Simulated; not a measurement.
# Yb2Ni2Al4, r2SCAN with spin-orbit coupling: a self-consistent calculation at fixed positions

Program: an electronic-structure code (development build), plane waves with its own PAW datasets. The cell is strained, with displaced atoms. It was generated, and needn't be a real material.

## Input

Lengths are in Å, energies in eV and positions fractional. Keys for the starting density, mixing and convergence are left out.

```yaml
crystal:
  lattice:
    - [4.107472, 0.038416, -0.141737]
    - [2.006722, -5.081622, -0.15557]
    - [0.239397, -0.116899, -6.781294]
  atoms:
    - { symbol: Yb, position: [0.470873, 0.134163, 0.731308] }
    - { symbol: Yb, position: [0.574212, 0.871406, 0.224103] }
    - { symbol: Ni, position: [0.75221, 0.566879, 0.753274] }
    - { symbol: Ni, position: [0.244357, 0.438335, 0.247727] }
    - { symbol: Al, position: [0.182226, 0.687731, 0.941878] }
    - { symbol: Al, position: [0.853262, 0.333127, 0.471858] }
    - { symbol: Al, position: [0.865416, 0.309308, 0.056499] }
    - { symbol: Al, position: [0.147822, 0.702266, 0.539713] }
kpoints:
  mp_grid: { grid: [5, 4, 3], shift: [0.0, 0.0, 0.0] }
magnetization:
  noncollinear: true
  spin_orbit: true
scf:
  occupations: { method: fermi_dirac }
hamiltonian:
  pseudopotentials: { kind: paw_fr }
  xc: r2scan
basis:
  ecutwfc: 500
```

## Result

- Free energy: -41416.5480 eV per cell, -5177.0685 eV per atom (its zero depends on the PAW datasets)
- Energy extrapolated to zero smearing: -41416.3629 eV per cell
- Valence electrons: 96
- k-points at the start of the run: 31
- Spin: spinor wavefunctions, with every site's spin moment under 0.01 μB

Electrons near each atom are the smooth valence density's integral over a sphere (radii in Å: Yb 1.40, Ni 1.38, Al 1.40). The spheres may overlap, only waves up to 11 Å⁻¹ are summed, and the values aren't ionic charges.

| Atom | Electrons |
|---|---|
| Yb 1 | 22.06 |
| Yb 2 | 22.05 |
| Ni 3 | 17.98 |
| Ni 4 | 17.92 |
| Al 5 | 2.26 |
| Al 6 | 2.34 |
| Al 7 | 2.22 |
| Al 8 | 2.22 |

Long-wave Fourier components of the smooth valence density, as its integral over the cell times exp(-iG·r), in electrons:

| h k l | d, Å | Re | Im |
|---|---|---|---|
| 0 0 1 | 6.766 | 1.39 | 0.32 |
| 0 1 0 | 5.098 | -4.81 | 0.14 |
| 0 1 1 | 4.141 | 14.7 | 3.70 |
| 0 1 -1 | 4.005 | -14.0 | 4.06 |
| 1 0 0 | 3.830 | -31.5 | 4.81 |
| 1 1 0 | 3.777 | -42.2 | 4.90 |
| 1 1 1 | 3.412 | 7.88 | 0.24 |
| 1 0 1 | 3.411 | -17.9 | -0.43 |
| 0 0 2 | 3.383 | -59.9 | -9.65 |
| 1 0 -1 | 3.261 | 16.5 | 3.57 |
| 1 1 -1 | 3.194 | -10.2 | -4.72 |
| 0 1 2 | 2.865 | 3.62 | -5.88 |
| 0 1 -2 | 2.775 | 2.99 | 6.27 |
| 1 -1 0 | 2.643 | -3.77 | 1.80 |

This state isn't known to be the ground state.
